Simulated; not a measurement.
# Cs2Cl6Re, r2SCAN: a self-consistent calculation at fixed positions

Program: an electronic-structure code (development build), plane waves with its own PAW datasets. The cell is strained, with displaced atoms. It was generated, and needn't be a real material.

## Input

Lengths are in Å, energies in eV and positions fractional. Keys for the starting density, mixing and convergence are left out.

```yaml
crystal:
  lattice:
    - [0.088971, 5.195937, 5.295372]
    - [5.203301, 0.010373, 5.37397]
    - [5.104253, 5.175487, 0.109422]
  atoms:
    - { symbol: Cs, position: [0.24535, 0.245413, 0.238392] }
    - { symbol: Cs, position: [0.758381, 0.747576, 0.756425] }
    - { symbol: Cl, position: [0.77021, 0.226141, 0.233852] }
    - { symbol: Cl, position: [0.231966, 0.779315, 0.224865] }
    - { symbol: Cl, position: [0.209708, 0.781071, 0.783019] }
    - { symbol: Cl, position: [0.761016, 0.224471, 0.776692] }
    - { symbol: Cl, position: [0.229885, 0.239913, 0.759484] }
    - { symbol: Cl, position: [0.77296, 0.762589, 0.230051] }
    - { symbol: Re, position: [0.003818, 0.003698, 0.990762] }
kpoints:
  mp_grid: { grid: [3, 3, 3], shift: [0.5, 0.5, 0.5] }
magnetization:
  spin_polarized: false
scf:
  occupations: { method: fermi_dirac }
  lower_state_search: "off"
hamiltonian:
  pseudopotentials: { kind: paw }
  xc: r2scan
basis:
  ecutwfc: 500
```

## Result

- Free energy: -28767.0878 eV per cell, -3196.3431 eV per atom (its zero depends on the PAW datasets)
- Energy extrapolated to zero smearing: -28766.9058 eV per cell
- Valence electrons: 75
- k-points at the start of the run: 14
- Spin: not polarised

Electrons near each atom are the smooth valence density's integral over a sphere (radii in Å: Cs 1.40, Cl 1.28, Re 1.40). The spheres may overlap, only waves up to 11 Å⁻¹ are summed, and the values aren't ionic charges.

| Atom | Electrons |
|---|---|
| Cs 1 | 6.68 |
| Cs 2 | 6.68 |
| Cl 3 | 6.25 |
| Cl 4 | 6.25 |
| Cl 5 | 6.35 |
| Cl 6 | 6.26 |
| Cl 7 | 6.23 |
| Cl 8 | 6.22 |
| Re 9 | 13.59 |

Long-wave Fourier components of the smooth valence density, as the integral over the cell of the density times exp(-iG·r), in electrons:

| h k l | d, Å | Re | Im |
|---|---|---|---|
| 1 1 1 | 6.070 | 15.1 | 0.07 |
| 0 1 0 | 6.055 | 17.6 | -0.39 |
| 1 0 0 | 5.934 | 17.9 | -0.09 |
| 0 0 1 | 5.903 | 18.0 | 0.58 |
| 1 1 0 | 5.277 | 11.3 | 0.06 |
| 1 0 1 | 5.180 | 11.5 | 0.54 |
| 0 1 1 | 5.107 | 11.9 | 0.85 |
| 1 2 1 | 3.738 | 9.78 | 0.47 |
| 2 1 1 | 3.708 | 9.45 | 0.13 |
| 0 1 -1 | 3.686 | 9.68 | -0.06 |
| 1 -1 0 | 3.641 | 9.95 | -1.30 |
| 1 1 2 | 3.633 | 9.53 | 2.00 |
| 1 0 -1 | 3.605 | 9.68 | -1.39 |
| 2 2 1 | 3.204 | 8.15 | -0.26 |

This state isn't known to be the ground state.
